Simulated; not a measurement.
# Ge4Yb2Fe8, PBE: a self-consistent calculation at fixed positions

Program: an electronic-structure code (development build), plane waves with its own PAW datasets. The cell is strained, with displaced atoms. It was generated, and needn't be a real material.

## Input

Lengths are in Å, energies in eV and positions fractional. Keys for the starting density, mixing and convergence are left out.

```yaml
crystal:
  lattice:
    - [7.252454, -0.093888, -0.034575]
    - [-0.093888, 7.073247, -0.188097]
    - [-0.018543, -0.100878, 3.94407]
  atoms:
    - { symbol: Ge, position: [0.214448, 0.768847, 0.986709] }
    - { symbol: Ge, position: [0.716222, 0.718758, 0.469868] }
    - { symbol: Ge, position: [0.776895, 0.220716, 0.968943] }
    - { symbol: Ge, position: [0.280987, 0.274485, 0.517228] }
    - { symbol: Yb, position: [0.977564, 0.013794, 0.454535] }
    - { symbol: Yb, position: [0.519046, 0.493481, 0.074514] }
    - { symbol: Fe, position: [0.082669, 0.368907, 0.011296] }
    - { symbol: Fe, position: [0.15421, 0.6022, 0.52945] }
    - { symbol: Fe, position: [0.931159, 0.645603, 0.996976] }
    - { symbol: Fe, position: [0.859245, 0.410708, 0.502017] }
    - { symbol: Fe, position: [0.597956, 0.132741, 0.524853] }
    - { symbol: Fe, position: [0.65339, 0.924244, 0.004921] }
    - { symbol: Fe, position: [0.400297, 0.831935, 0.488756] }
    - { symbol: Fe, position: [0.357138, 0.096231, 0.010179] }
kpoints:
  mp_grid: { grid: [3, 3, 5], shift: [0.0, 0.0, 0.5] }
magnetization:
  spin_polarized: false
scf:
  occupations: { method: fermi_dirac }
  lower_state_search: "off"
hamiltonian:
  pseudopotentials: { kind: paw }
  xc: pbe
basis:
  ecutwfc: 420
```

## Result

- Free energy: -80614.1381 eV per cell, -5758.1527 eV per atom (its zero depends on the PAW datasets)
- Energy extrapolated to zero smearing: -80613.6815 eV per cell
- Valence electrons: 232
- k-points at the start of the run: 23
- Spin: not polarised

Electrons near each atom are the smooth valence density's integral over a sphere (radii in Å: Ge 1.40, Yb 1.40, Fe 1.40). The spheres may overlap, only waves up to 11 Å⁻¹ are summed, and the values aren't ionic charges.

| Atom | Electrons |
|---|---|
| Ge 1 | 13.63 |
| Ge 2 | 13.36 |
| Ge 3 | 13.61 |
| Ge 4 | 13.28 |
| Yb 5 | 22.15 |
| Yb 6 | 22.21 |
| Fe 7 | 15.94 |
| Fe 8 | 16.18 |
| Fe 9 | 16.09 |
| Fe 10 | 15.96 |
| Fe 11 | 16.03 |
| Fe 12 | 15.96 |
| Fe 13 | 15.88 |
| Fe 14 | 15.84 |

Long-wave Fourier components of the smooth valence density, as its integral over the cell times exp(-iG·r), in electrons:

| h k l | d, Å | Re | Im |
|---|---|---|---|
| 1 0 0 | 7.250 | 2.09 | 4.41 |
| 0 1 0 | 7.064 | -1.58 | -0.61 |
| 1 -1 0 | 5.128 | -20.7 | 3.95 |
| 1 1 0 | 4.994 | -10.5 | 5.20 |
| 0 0 1 | 3.940 | -0.90 | -9.89 |
| 2 0 0 | 3.625 | 4.24 | -0.78 |
| 0 2 0 | 3.532 | 4.40 | -7.43 |
| 0 1 -1 | 3.520 | -18.3 | -3.82 |
| 1 0 -1 | 3.477 | -14.8 | -4.67 |
| 1 0 1 | 3.447 | -9.05 | 4.24 |
| 0 1 1 | 3.367 | -11.5 | 0.36 |
| 2 -1 0 | 3.261 | -12.1 | 8.60 |
| 1 -2 0 | 3.209 | -1.18 | 11.9 |
| 2 1 0 | 3.191 | 2.71 | 5.97 |

This state isn't known to be the ground state.
